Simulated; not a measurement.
# Pt6Al2, a composed functional: a self-consistent calculation at fixed positions

Program: an electronic-structure code (development build), plane waves with its own PAW datasets. The cell is a known structure type with other elements put in, at an estimated volume. It was generated, and needn't be a real material.

## Input

Lengths are in Å, energies in eV and positions fractional. Keys for the starting density, mixing and convergence are left out.

```yaml
crystal:
  lattice:
    - [5.44044, 0.0, 0.0]
    - [0.0, 4.479669, 0.0]
    - [0.0, 0.0, 4.788137]
  atoms:
    - { symbol: Pt, position: [0.0, 0.5, 0.345] }
    - { symbol: Pt, position: [0.5, 0.0, 0.655] }
    - { symbol: Pt, position: [0.25, 0.0, 0.155] }
    - { symbol: Pt, position: [0.75, 0.0, 0.155] }
    - { symbol: Pt, position: [0.75, 0.5, 0.845] }
    - { symbol: Pt, position: [0.25, 0.5, 0.845] }
    - { symbol: Al, position: [0.0, 0.0, 0.655] }
    - { symbol: Al, position: [0.5, 0.5, 0.345] }
kpoints:
  mp_grid: { grid: [4, 4, 4], shift: [0.5, 0.5, 0.5] }
magnetization:
  spin_polarized: false
scf:
  occupations: { method: fermi_dirac, width: 0.0247 }
  lower_state_search: "off"
hamiltonian:
  pseudopotentials: { kind: paw }
  xc:
    exchange: { pbe: { weight: 1.0, kappa: 1.091, mu: 0.149 } }
    correlation: pbe
basis:
  ecutwfc: 420
```

## Result

- Free energy: -75543.1297 eV per cell, -9442.8912 eV per atom (its zero depends on the PAW datasets)
- Energy extrapolated to zero smearing: -75543.1228 eV per cell
- Valence electrons: 114
- k-points at the start of the run: 8
- Spin: not polarised

Electrons near each atom are the smooth valence density's integral over a sphere (radii in Å: Pt 1.40, Al 1.40). The spheres may overlap, only waves up to 11 Å⁻¹ are summed, and the values aren't ionic charges.

| Atom | Electrons |
|---|---|
| Pt 1 | 17.18 |
| Pt 2 | 17.18 |
| Pt 3 | 17.19 |
| Pt 4 | 17.19 |
| Pt 5 | 17.19 |
| Pt 6 | 17.19 |
| Al 7 | 2.33 |
| Al 8 | 2.33 |

Long-wave Fourier components of the smooth valence density, as the integral over the cell of the density times exp(-iG·r), in electrons:

| h k l | d, Å | Re | Im |
|---|---|---|---|
| 0 0 1 | 4.788 | 14.6 | 0.00 |
| 1 0 1 | 3.594 | 0.00 | -19.2 |
| 1 0 -1 | 3.594 | 0.00 | 19.2 |
| 1 1 0 | 3.458 | -22.8 | 0.00 |
| 1 -1 0 | 3.458 | -22.8 | 0.00 |
| 0 1 1 | 3.271 | 0.00 | -18.2 |
| 0 1 -1 | 3.271 | 0.00 | 18.2 |
| 1 1 1 | 2.804 | 11.1 | 0.00 |
| 1 1 -1 | 2.804 | 11.1 | 0.00 |
| 1 -1 1 | 2.804 | 11.1 | 0.00 |
| 1 -1 -1 | 2.804 | 11.1 | 0.00 |
| 2 0 0 | 2.720 | -19.1 | 0.00 |
| 0 0 2 | 2.394 | -18.5 | 0.00 |
| 2 0 1 | 2.365 | -27.8 | 0.00 |

This state isn't known to be the ground state.
